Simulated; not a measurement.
# PbCrO3, PBE0: a self-consistent calculation at fixed positions

Program: an electronic-structure code (development build), plane waves with its own PAW datasets. The cell is a known structure type with other elements put in, at an estimated volume. It was generated, and needn't be a real material.

## Input

Lengths are in Å, energies in eV and positions fractional. Keys for the starting density, mixing and convergence are left out.

```yaml
crystal:
  lattice:
    - [3.938167, 0.0, 0.0]
    - [0.0, 3.938167, 0.0]
    - [0.0, 0.0, 3.938167]
  atoms:
    - { symbol: Pb, position: [0.0, 0.0, 0.0] }
    - { symbol: Cr, position: [0.5, 0.5, 0.5], spin: 3.0 }
    - { symbol: O, position: [0.5, 0.5, 0.0] }
    - { symbol: O, position: [0.5, 0.0, 0.5] }
    - { symbol: O, position: [0.0, 0.5, 0.5] }
kpoints:
  mp_grid: { grid: [3, 3, 3], shift: [0, 0, 0] }
magnetization:
  spin_polarized: true
scf:
  occupations: { method: fermi_dirac }
hamiltonian:
  pseudopotentials: { kind: paw }
  xc: pbe0
basis:
  ecutwfc: 420
```

## Result

The hybrid ran on the mesh above. Its free energy and density were then corrected to a 5×5×5 mesh, by adding the change that a PBE run showed between the two meshes.

- Free energy: -16985.3271 eV per cell, -3397.0654 eV per atom (its zero depends on the PAW datasets)
- Valence electrons: 46
- Spin: collinear
- Total spin moment of the cell: about 2.0 μB

Electrons near each atom are the smooth valence density's integral over a sphere (radii in Å: Pb 1.40, Cr 1.40, O 0.95). The spheres may overlap, only waves up to 11 Å⁻¹ are summed, and the values aren't ionic charges. The spin moments are the program's own, from other spheres that don't overlap.

| Atom | Electrons | Spin moment, μB |
|---|---|---|
| Pb 1 | 11.72 | -0.02 |
| Cr 2 | 14.01 | 1.85 |
| O 3 | 5.68 | -0.05 |
| O 4 | 5.68 | -0.05 |
| O 5 | 5.68 | -0.05 |

Long-wave Fourier components of the smooth valence density, as its integral over the cell times exp(-iG·r), in electrons:

| h k l | d, Å | Re | Im |
|---|---|---|---|
| 0 0 1 | 3.938 | -6.39 | 0.00 |
| 0 1 0 | 3.938 | -6.39 | 0.00 |
| 1 0 0 | 3.938 | -6.40 | 0.00 |
| 0 1 1 | 2.785 | 11.3 | 0.00 |
| 0 1 -1 | 2.785 | 11.2 | 0.00 |
| 1 0 1 | 2.785 | 11.2 | 0.00 |
| 1 0 -1 | 2.785 | 11.3 | 0.00 |
| 1 1 0 | 2.785 | 11.2 | 0.00 |
| 1 -1 0 | 2.785 | 11.3 | 0.00 |
| 1 1 1 | 2.274 | 8.58 | 0.00 |
| 1 1 -1 | 2.274 | 8.58 | 0.00 |
| 1 -1 1 | 2.274 | 8.58 | 0.00 |
| 1 -1 -1 | 2.274 | 8.59 | 0.00 |
| 0 0 2 | 1.969 | 19.4 | 0.00 |

This state isn't known to be the ground state. A hybrid can settle in a wrong state on a partly filled d or f shell, so these values are doubtful.
